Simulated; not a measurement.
# S, a composed functional: a self-consistent calculation at fixed positions

Program: an electronic-structure code (development build), plane waves with its own PAW datasets. The system is an isolated atom, molecule or cluster in a periodic box.

## Input

Lengths are in Å, energies in eV and positions fractional. Keys for the starting density, mixing and convergence are left out.

```yaml
crystal:
  lattice:
    - [8.233266, 0.0, 0.0]
    - [0.0, 8.233266, 0.0]
    - [0.0, 0.0, 8.233266]
  atoms:
    - { symbol: S, position: [0.5, 0.5, 0.5], spin: 2.0 }
kpoints:
  mp_grid: { grid: [1, 1, 1], shift: [0.0, 0.0, 0.0] }
magnetization:
  spin_polarized: true
scf:
  occupations: { method: gaussian, width: 0.0118 }
hamiltonian:
  pseudopotentials: { kind: paw }
  xc: { exchange: r2scan, correlation: pbe }
basis:
  ecutwfc: 500
```

## Result

- Free energy: -902.8378 eV per cell, -902.8378 eV per atom (its zero depends on the PAW datasets)
- Energy extrapolated to zero smearing: -902.8378 eV per cell
- Valence electrons: 6
- k-points at the start of the run: 1 (the crystal's symmetry wasn't imposed)
- Spin: collinear
- Total spin moment of the cell: about 2.0 μB

Electrons near each atom are the smooth valence density's integral over a sphere (radii in Å: S 1.32). The spheres may overlap, only waves up to 11 Å⁻¹ are summed, and the values aren't ionic charges. The spin moments are the program's own, from other spheres that don't overlap.

| Atom | Electrons | Spin moment, μB |
|---|---|---|
| S 1 | 4.73 | 2.00 |

Long-wave Fourier components of the smooth valence density, as its integral over the cell times exp(-iG·r), in electrons:

| h k l | d, Å | Re | Im |
|---|---|---|---|
| 0 0 1 | 8.233 | -5.32 | 0.00 |
| 0 1 0 | 8.233 | -5.32 | 0.00 |
| 1 0 0 | 8.233 | -5.32 | 0.00 |
| 0 1 1 | 5.822 | 4.82 | 0.00 |
| 0 1 -1 | 5.822 | 4.64 | 0.00 |
| 1 0 1 | 5.822 | 4.82 | 0.00 |
| 1 0 -1 | 5.822 | 4.64 | 0.00 |
| 1 1 0 | 5.822 | 4.64 | 0.00 |
| 1 -1 0 | 5.822 | 4.82 | 0.00 |
| 1 1 1 | 4.753 | -4.29 | 0.00 |
| 1 1 -1 | 4.753 | -3.97 | 0.00 |
| 1 -1 1 | 4.753 | -4.29 | 0.00 |
| 1 -1 -1 | 4.753 | -4.29 | 0.00 |
| 0 0 2 | 4.117 | 3.75 | 0.00 |

This state isn't known to be the ground state.
